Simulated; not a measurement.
# Pb3Se3S2Au4, LDA: a self-consistent calculation at fixed positions

Program: an electronic-structure code (development build), plane waves with its own PAW datasets. The cell is a stack of two films. It was generated, and needn't be a real material.

## Input

Lengths are in Å, energies in eV and positions fractional. Keys for the starting density, mixing and convergence are left out.

```yaml
crystal:
  lattice:
    - [4.79488, 0.002219, -0.011808]
    - [-0.002219, -4.814277, 0.007251]
    - [-0.035312, -0.021685, 14.309699]
  atoms:
    - { symbol: Pb, position: [0.095731, 0.827314, 0.09409] }
    - { symbol: Pb, position: [0.59406, 0.296737, 0.284521] }
    - { symbol: Pb, position: [0.088465, 0.816482, 0.469166] }
    - { symbol: Se, position: [0.589743, 0.293679, 0.096064] }
    - { symbol: Se, position: [0.094583, 0.820608, 0.27881] }
    - { symbol: Se, position: [0.592912, 0.337732, 0.465932] }
    - { symbol: S, position: [0.602185, 0.183872, 0.827859] }
    - { symbol: S, position: [0.099434, 0.685014, 0.621314] }
    - { symbol: Au, position: [0.866148, 0.412728, 0.930061] }
    - { symbol: Au, position: [0.363327, 0.920413, 0.920695] }
    - { symbol: Au, position: [0.838438, 0.911527, 0.721999] }
    - { symbol: Au, position: [0.33972, 0.422141, 0.718916] }
kpoints:
  mp_grid: { grid: [4, 4, 2], shift: [0.0, 0.5, 0.5] }
magnetization:
  spin_polarized: false
scf:
  occupations: { method: fermi_dirac }
  lower_state_search: "off"
hamiltonian:
  pseudopotentials: { kind: paw }
  xc: lda
basis:
  ecutwfc: 420
```

## Result

- Free energy: -104152.8132 eV per cell, -8679.4011 eV per atom (its zero depends on the PAW datasets)
- Energy extrapolated to zero smearing: -104152.7450 eV per cell
- Valence electrons: 178
- k-points at the start of the run: 16
- Spin: not polarised

Electrons near each atom are the smooth valence density's integral over a sphere (radii in Å: Pb 1.40, Se 1.40, S 1.32, Au 1.40). The spheres may overlap, only waves up to 11 Å⁻¹ are summed, and the values aren't ionic charges.

| Atom | Electrons |
|---|---|
| Pb 1 | 11.92 |
| Pb 2 | 11.95 |
| Pb 3 | 12.06 |
| Se 4 | 14.87 |
| Se 5 | 14.98 |
| Se 6 | 14.88 |
| S 7 | 5.90 |
| S 8 | 5.82 |
| Au 9 | 17.81 |
| Au 10 | 17.89 |
| Au 11 | 17.97 |
| Au 12 | 17.96 |

Long-wave Fourier components of the smooth valence density, as its integral over the cell times exp(-iG·r), in electrons:

| h k l | d, Å | Re | Im |
|---|---|---|---|
| 0 0 1 | 14.309 | 14.6 | 11.4 |
| 0 0 2 | 7.155 | -4.68 | 10.4 |
| 0 1 0 | 4.814 | 1.04 | -3.23 |
| 1 0 0 | 4.795 | -2.49 | 1.41 |
| 0 0 3 | 4.770 | 8.47 | -10.3 |
| 0 1 1 | 4.567 | 4.74 | -8.42 |
| 0 1 -1 | 4.559 | 6.59 | -4.53 |
| 1 0 -1 | 4.553 | -3.09 | 3.80 |
| 1 0 1 | 4.540 | -3.75 | 1.30 |
| 0 1 2 | 4.000 | -2.77 | -2.39 |
| 1 0 -2 | 3.992 | -0.22 | 7.12 |
| 0 1 -2 | 3.989 | -9.76 | -8.50 |
| 1 0 2 | 3.974 | -5.87 | -0.34 |
| 0 0 4 | 3.577 | 20.7 | 26.6 |

This state isn't known to be the ground state.
